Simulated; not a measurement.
# Fe4O8H4, PBEsol: a self-consistent calculation at fixed positions

Program: an electronic-structure code (development build), plane waves with its own PAW datasets. The cell matches entry 2211652 of the Crystallography Open Database, at 1.037 times its volume per atom.

## Input

Lengths are in Å, energies in eV and positions fractional. Keys for the starting density, mixing and convergence are left out.

```yaml
crystal:
  lattice:
    - [4.65397832, 0.0, 0.0]
    - [0.0, 10.07236745, 0.0]
    - [0.0, 0.0, 3.05460662]
  symmetry: { detect: false, time_reversal: true }
  atoms:
    - { symbol: Fe, position: [0.04893, 0.85366, 0.25], spin: 4.0 }
    - { symbol: Fe, position: [0.95107, 0.14634, 0.75], spin: 4.0 }
    - { symbol: Fe, position: [0.54893, 0.64634, 0.75], spin: 4.0 }
    - { symbol: Fe, position: [0.45107, 0.35366, 0.25], spin: 4.0 }
    - { symbol: O, position: [0.7057, 0.19914, 0.25] }
    - { symbol: O, position: [0.2943, 0.80086, 0.75] }
    - { symbol: O, position: [0.2057, 0.30086, 0.75] }
    - { symbol: O, position: [0.7943, 0.69914, 0.25] }
    - { symbol: O, position: [0.1987, 0.05298, 0.25] }
    - { symbol: O, position: [0.8013, 0.94702, 0.75] }
    - { symbol: O, position: [0.6987, 0.44702, 0.75] }
    - { symbol: O, position: [0.3013, 0.55298, 0.25] }
    - { symbol: H, position: [0.379, 0.082, 0.25] }
    - { symbol: H, position: [0.621, 0.918, 0.75] }
    - { symbol: H, position: [0.879, 0.418, 0.75] }
    - { symbol: H, position: [0.121, 0.582, 0.25] }
kpoints:
  mp_grid: { grid: [4, 2, 6], shift: [0.0, 0.5, 0.0] }
magnetization:
  spin_polarized: true
scf:
  occupations: { method: fermi_dirac }
  lower_state_search: standard
hamiltonian:
  pseudopotentials: { kind: paw }
  xc: pbesol
basis:
  ecutwfc: 420
```

## Result

- Free energy: -22341.9719 eV per cell, -1396.3732 eV per atom (its zero depends on the PAW datasets)
- Energy extrapolated to zero smearing: -22341.9523 eV per cell
- Valence electrons: 116
- k-points at the start of the run: 24
- Spin: collinear
- Total spin moment of the cell: about 0.0 μB

Electrons near each atom are the smooth valence density's integral over a sphere (radii in Å: Fe 1.40, O 0.95, H 0.66). The spheres may overlap, only waves up to 11 Å⁻¹ are summed, and the values aren't ionic charges. The spin moments are the program's own, from other spheres that don't overlap.

| Atom | Electrons | Spin moment, μB |
|---|---|---|
| Fe 1 | 15.75 | -3.48 |
| Fe 2 | 15.75 | 3.48 |
| Fe 3 | 15.75 | 3.48 |
| Fe 4 | 15.75 | -3.48 |
| O 5 | 5.64 | 0.08 |
| O 6 | 5.64 | -0.08 |
| O 7 | 5.64 | -0.08 |
| O 8 | 5.64 | 0.08 |
| O 9 | 5.92 | 0.03 |
| O 10 | 5.92 | -0.03 |
| O 11 | 5.92 | -0.03 |
| O 12 | 5.92 | 0.03 |
| H 13 | 1.28 | 0.00 |
| H 14 | 1.28 | 0.00 |
| H 15 | 1.28 | 0.00 |
| H 16 | 1.28 | 0.00 |

Long-wave Fourier components of the smooth valence density, as its integral over the cell times exp(-iG·r), in electrons:

| h k l | d, Å | Re | Im |
|---|---|---|---|
| 0 2 0 | 5.036 | -13.4 | 0.00 |
| 1 1 0 | 4.225 | 32.8 | 0.00 |
| 1 -1 0 | 4.225 | 32.8 | 0.00 |
| 1 2 0 | 3.418 | 12.2 | 0.00 |
| 1 -2 0 | 3.418 | -12.2 | 0.00 |
| 1 3 0 | 2.723 | -30.9 | 0.00 |
| 1 -3 0 | 2.723 | -30.9 | 0.00 |
| 0 2 1 | 2.612 | 18.6 | 0.00 |
| 0 2 -1 | 2.612 | -18.6 | 0.00 |
| 1 0 1 | 2.554 | -13.5 | 0.00 |
| 1 0 -1 | 2.554 | 13.5 | 0.00 |
| 0 4 0 | 2.518 | -27.2 | 0.00 |
| 1 1 1 | 2.475 | 33.1 | 0.00 |
| 1 1 -1 | 2.475 | -33.1 | 0.00 |

This state isn't known to be the ground state.
